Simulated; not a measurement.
# Si2ThOs2, PBE: a self-consistent calculation at fixed positions

Program: an electronic-structure code (development build), plane waves with its own PAW datasets. The cell is disordered. It was generated, and needn't be a real material.

## Input

Lengths are in Å, energies in eV and positions fractional. Keys for the starting density, mixing and convergence are left out.

```yaml
crystal:
  lattice:
    - [5.307118, -0.541755, -1.162783]
    - [-0.53307, 4.137289, -0.780256]
    - [0.116866, -0.075402, 4.230775]
  atoms:
    - { symbol: Si, position: [0.770187, 0.737439, 0.530234] }
    - { symbol: Si, position: [0.56803, 0.127044, 0.470425] }
    - { symbol: Th, position: [0.280996, 0.575726, 0.63842] }
    - { symbol: Os, position: [0.802352, 0.505966, 0.991777] }
    - { symbol: Os, position: [0.084194, 0.086312, 0.003834] }
kpoints:
  mp_grid: { grid: [4, 5, 5], shift: [0.5, 0.5, 0.0] }
magnetization:
  spin_polarized: false
scf:
  occupations: { method: fermi_dirac }
  lower_state_search: "off"
hamiltonian:
  pseudopotentials: { kind: paw }
  xc: pbe
basis:
  ecutwfc: 420
```

## Result

- Free energy: -37272.4935 eV per cell, -7454.4987 eV per atom (its zero depends on the PAW datasets)
- Energy extrapolated to zero smearing: -37272.4224 eV per cell
- Valence electrons: 52
- k-points at the start of the run: 50
- Spin: not polarised

Electrons near each atom are the smooth valence density's integral over a sphere (radii in Å: Si 1.40, Th 1.40, Os 1.40). The spheres may overlap, only waves up to 11 Å⁻¹ are summed, and the values aren't ionic charges.

| Atom | Electrons |
|---|---|
| Si 1 | 4.32 |
| Si 2 | 3.73 |
| Th 3 | 8.80 |
| Os 4 | 15.16 |
| Os 5 | 15.00 |

Long-wave Fourier components of the smooth valence density, as its integral over the cell times exp(-iG·r), in electrons:

| h k l | d, Å | Re | Im |
|---|---|---|---|
| 1 0 0 | 5.228 | 12.0 | 1.63 |
| 0 1 0 | 4.047 | -5.94 | -2.10 |
| 0 0 1 | 4.033 | 15.1 | 5.17 |
| 1 -1 0 | 3.620 | 6.37 | -6.00 |
| 1 0 -1 | 3.620 | 11.6 | 6.34 |
| 0 1 -1 | 3.289 | 2.51 | -2.55 |
| 1 1 0 | 2.899 | 1.89 | -12.1 |
| 1 0 1 | 2.889 | 13.6 | 4.36 |
| 1 1 -1 | 2.788 | 2.42 | -18.8 |
| 1 -1 1 | 2.780 | 4.55 | -10.1 |
| 1 -1 -1 | 2.616 | 7.56 | -8.08 |
| 2 0 0 | 2.614 | -5.05 | -1.36 |
| 0 1 1 | 2.559 | -1.12 | -7.00 |
| 2 0 -1 | 2.467 | 0.49 | 0.00 |

This state isn't known to be the ground state.
